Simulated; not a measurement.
# V3GaF6, BLYP: a self-consistent calculation at fixed positions

Program: an electronic-structure code (development build), plane waves with its own PAW datasets. The cell is a known structure type with other elements put in, at an estimated volume. It was generated, and needn't be a real material.

## Input

Lengths are in Å, energies in eV and positions fractional. Keys for the starting density, mixing and convergence are left out.

```yaml
crystal:
  lattice:
    - [0.0, 3.713854, 3.713854]
    - [3.713854, 0.0, 3.713854]
    - [3.713854, 3.713854, 0.0]
  atoms:
    - { symbol: V, position: [0.25, 0.25, 0.25] }
    - { symbol: V, position: [0.75, 0.75, 0.75] }
    - { symbol: V, position: [0.0, 0.0, 0.0] }
    - { symbol: Ga, position: [0.5, 0.5, 0.5] }
    - { symbol: F, position: [0.7098, 0.2902, 0.2902] }
    - { symbol: F, position: [0.2902, 0.7098, 0.2902] }
    - { symbol: F, position: [0.2902, 0.7098, 0.7098] }
    - { symbol: F, position: [0.7098, 0.2902, 0.7098] }
    - { symbol: F, position: [0.2902, 0.2902, 0.7098] }
    - { symbol: F, position: [0.7098, 0.7098, 0.2902] }
kpoints:
  mp_grid: { grid: [4, 4, 4], shift: [0.0, 0.0, 0.0] }
magnetization:
  spin_polarized: false
scf:
  occupations: { method: fermi_dirac }
  lower_state_search: "off"
hamiltonian:
  pseudopotentials: { kind: paw }
  xc: blyp
basis:
  ecutwfc: 420
```

## Result

- Free energy: -17394.7539 eV per cell, -1739.4754 eV per atom (its zero depends on the PAW datasets)
- Energy extrapolated to zero smearing: -17394.4423 eV per cell
- Valence electrons: 94
- k-points at the start of the run: 8
- Spin: not polarised

Electrons near each atom are the smooth valence density's integral over a sphere (radii in Å: V 1.40, Ga 1.40, F 0.96). The spheres may overlap, only waves up to 11 Å⁻¹ are summed, and the values aren't ionic charges.

| Atom | Electrons |
|---|---|
| V 1 | 11.77 |
| V 2 | 11.77 |
| V 3 | 12.27 |
| Ga 4 | 21.36 |
| F 5 | 7.01 |
| F 6 | 7.01 |
| F 7 | 7.01 |
| F 8 | 7.01 |
| F 9 | 7.01 |
| F 10 | 7.01 |

Long-wave Fourier components of the smooth valence density, as its integral over the cell times exp(-iG·r), in electrons:

| h k l | d, Å | Re | Im |
|---|---|---|---|
| 0 0 1 | 4.288 | -9.55 | 0.00 |
| 0 1 0 | 4.288 | -9.55 | 0.00 |
| 1 0 0 | 4.288 | -9.55 | 0.00 |
| 1 1 1 | 4.288 | -9.55 | 0.00 |
| 0 1 1 | 3.714 | 13.8 | 0.00 |
| 1 0 1 | 3.714 | 13.8 | 0.00 |
| 1 1 0 | 3.714 | 13.8 | 0.00 |
| 0 1 -1 | 2.626 | 23.7 | 0.00 |
| 1 0 -1 | 2.626 | 23.7 | 0.00 |
| 1 1 2 | 2.626 | 23.7 | 0.00 |
| 1 2 1 | 2.626 | 23.7 | 0.00 |
| 1 -1 0 | 2.626 | 23.7 | 0.00 |
| 2 1 1 | 2.626 | 23.7 | 0.00 |
| 0 1 2 | 2.240 | 0.58 | 0.00 |

This state isn't known to be the ground state.
